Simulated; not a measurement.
# F4P2N2, PBE: a self-consistent calculation at fixed positions

Program: an electronic-structure code (development build), plane waves with its own PAW datasets. The cell matches entry 4344111 of the Crystallography Open Database, at 1.025 times its volume per atom.

## Input

Lengths are in Å, energies in eV and positions fractional. Keys for the starting density, mixing and convergence are left out.

```yaml
crystal:
  lattice:
    - [4.38151, 2.712603, 0.0]
    - [4.38151, -2.712603, 0.0]
    - [0.0, 0.0, -4.900837]
  atoms:
    - { symbol: F, position: [0.424, 0.826, 0.932] }
    - { symbol: F, position: [0.576, 0.174, 0.432] }
    - { symbol: F, position: [0.174, 0.576, 0.932] }
    - { symbol: F, position: [0.826, 0.424, 0.432] }
    - { symbol: P, position: [0.129, 0.871, 0.0] }
    - { symbol: P, position: [0.871, 0.129, 0.5] }
    - { symbol: "N", position: [0.915, 0.085, 0.797] }
    - { symbol: "N", position: [0.085, 0.915, 0.297] }
kpoints:
  mp_grid: { grid: [4, 4, 4], shift: [0.5, 0.5, 0.5] }
magnetization:
  spin_polarized: false
scf:
  occupations: { method: fermi_dirac }
  lower_state_search: "off"
hamiltonian:
  pseudopotentials: { kind: paw }
  xc: pbe
basis:
  ecutwfc: 420
```

## Result

- Free energy: -5514.3556 eV per cell, -689.2944 eV per atom (its zero depends on the PAW datasets)
- Energy extrapolated to zero smearing: -5514.3556 eV per cell
- Valence electrons: 48
- k-points at the start of the run: 12
- Spin: not polarised

Electrons near each atom are the smooth valence density's integral over a sphere (radii in Å: F 0.96, P 1.39, N 1.02). The spheres may overlap, only waves up to 11 Å⁻¹ are summed, and the values aren't ionic charges.

| Atom | Electrons |
|---|---|
| F 1 | 6.92 |
| F 2 | 6.92 |
| F 3 | 6.92 |
| F 4 | 6.92 |
| P 5 | 10.94 |
| P 6 | 10.94 |
| N 7 | 5.65 |
| N 8 | 5.65 |

Long-wave Fourier components of the smooth valence density, as its integral over the cell times exp(-iG·r), in electrons:

| h k l | d, Å | Re | Im |
|---|---|---|---|
| 0 1 0 | 4.613 | 6.18 | 0.00 |
| 1 0 0 | 4.613 | 6.18 | 0.00 |
| 1 1 0 | 4.381 | 14.1 | 0.00 |
| 0 1 1 | 3.359 | -2.58 | 15.5 |
| 0 1 -1 | 3.359 | 2.58 | 15.5 |
| 1 0 1 | 3.359 | 2.58 | -15.5 |
| 1 0 -1 | 3.359 | -2.58 | -15.5 |
| 1 -1 0 | 2.713 | -13.7 | 0.00 |
| 1 2 0 | 2.572 | 11.1 | 0.00 |
| 2 1 0 | 2.572 | 11.1 | 0.00 |
| 0 0 2 | 2.450 | 9.31 | 17.7 |
| 1 -1 1 | 2.373 | -9.21 | 9.57 |
| 1 -1 -1 | 2.373 | 9.21 | 9.57 |
| 0 2 0 | 2.306 | 2.74 | 0.00 |

This state isn't known to be the ground state.
